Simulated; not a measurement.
# Nb5Sr2O9, r2SCAN: a self-consistent calculation at fixed positions

Program: an electronic-structure code (development build), plane waves with its own PAW datasets. The cell is a slab in vacuum. It was generated, and needn't be a real material.

## Input

Lengths are in Å, energies in eV and positions fractional. Keys for the starting density, mixing and convergence are left out.

```yaml
crystal:
  lattice:
    - [12.223019, 0.0, 0.0]
    - [-0.004858, -4.183525, 0.0]
    - [0.0, 0.0, 19.43766341]
  atoms:
    - { symbol: Nb, position: [0.498266, 0.469531, 0.55215033] }
    - { symbol: Nb, position: [0.508152, 0.986475, 0.43729536] }
    - { symbol: Nb, position: [0.3141, 0.472001, 0.44848246] }
    - { symbol: Nb, position: [0.665624, 0.512256, 0.45292654] }
    - { symbol: Nb, position: [0.00547, 0.471423, 0.45707461] }
    - { symbol: Sr, position: [0.167211, 0.007059, 0.55250247] }
    - { symbol: Sr, position: [0.843806, 0.978972, 0.56270464] }
    - { symbol: O, position: [0.008646, 0.988095, 0.45359238] }
    - { symbol: O, position: [0.999514, 0.492125, 0.5539195] }
    - { symbol: O, position: [0.159918, 0.485661, 0.44047388] }
    - { symbol: O, position: [0.829408, 0.507242, 0.44585214] }
    - { symbol: O, position: [0.336453, 0.003631, 0.44729916] }
    - { symbol: O, position: [0.340531, 0.469277, 0.55154599] }
    - { symbol: O, position: [0.676577, 0.040369, 0.4453593] }
    - { symbol: O, position: [0.68479, 0.490125, 0.55821596] }
    - { symbol: O, position: [0.506233, 0.974921, 0.54883802] }
kpoints:
  mp_grid: { grid: [2, 4, 1], shift: [0.5, 0.0, 0.0] }
magnetization:
  spin_polarized: false
scf:
  occupations: { method: fermi_dirac }
  lower_state_search: "off"
hamiltonian:
  pseudopotentials: { kind: paw }
  xc: r2scan
efield:
  axis: 3
  dipole_correction: true
basis:
  ecutwfc: 500
```

## Result

- Free energy: -35055.3451 eV per cell, -2190.9591 eV per atom (its zero depends on the PAW datasets)
- Energy extrapolated to zero smearing: -35055.2393 eV per cell
- Valence electrons: 139
- k-points at the start of the run: 4
- Spin: not polarised

Electrons near each atom are the smooth valence density's integral over a sphere (radii in Å: Nb 1.40, Sr 1.40, O 0.95). The spheres may overlap, only waves up to 11 Å⁻¹ are summed, and the values aren't ionic charges.

| Atom | Electrons |
|---|---|
| Nb 1 | 11.58 |
| Nb 2 | 11.42 |
| Nb 3 | 11.72 |
| Nb 4 | 11.61 |
| Nb 5 | 11.78 |
| Sr 6 | 7.94 |
| Sr 7 | 7.90 |
| O 8 | 5.69 |
| O 9 | 5.70 |
| O 10 | 5.84 |
| O 11 | 5.67 |
| O 12 | 5.77 |
| O 13 | 5.76 |
| O 14 | 5.76 |
| O 15 | 5.63 |
| O 16 | 5.72 |

Long-wave Fourier components of the smooth valence density, as its integral over the cell times exp(-iG·r), in electrons:

| h k l | d, Å | Re | Im |
|---|---|---|---|
| 0 0 1 | 19.438 | -129 | -7.16 |
| 1 0 0 | 12.223 | -13.1 | -0.08 |
| 1 0 1 | 10.347 | 10.9 | 0.84 |
| 1 0 -1 | 10.347 | 13.1 | -0.50 |
| 0 0 2 | 9.719 | 103 | 13.3 |
| 1 0 2 | 7.607 | -6.99 | -0.88 |
| 1 0 -2 | 7.607 | -10.6 | -0.04 |
| 0 0 3 | 6.479 | -66.3 | -17.4 |
| 2 0 0 | 6.112 | 12.0 | -2.60 |
| 2 0 1 | 5.830 | -13.0 | 4.27 |
| 2 0 -1 | 5.830 | -9.52 | 0.76 |
| 1 0 3 | 5.725 | 2.58 | -0.06 |
| 1 0 -3 | 5.725 | 6.26 | 1.80 |
| 2 0 2 | 5.174 | 12.5 | -5.71 |

This state isn't known to be the ground state.
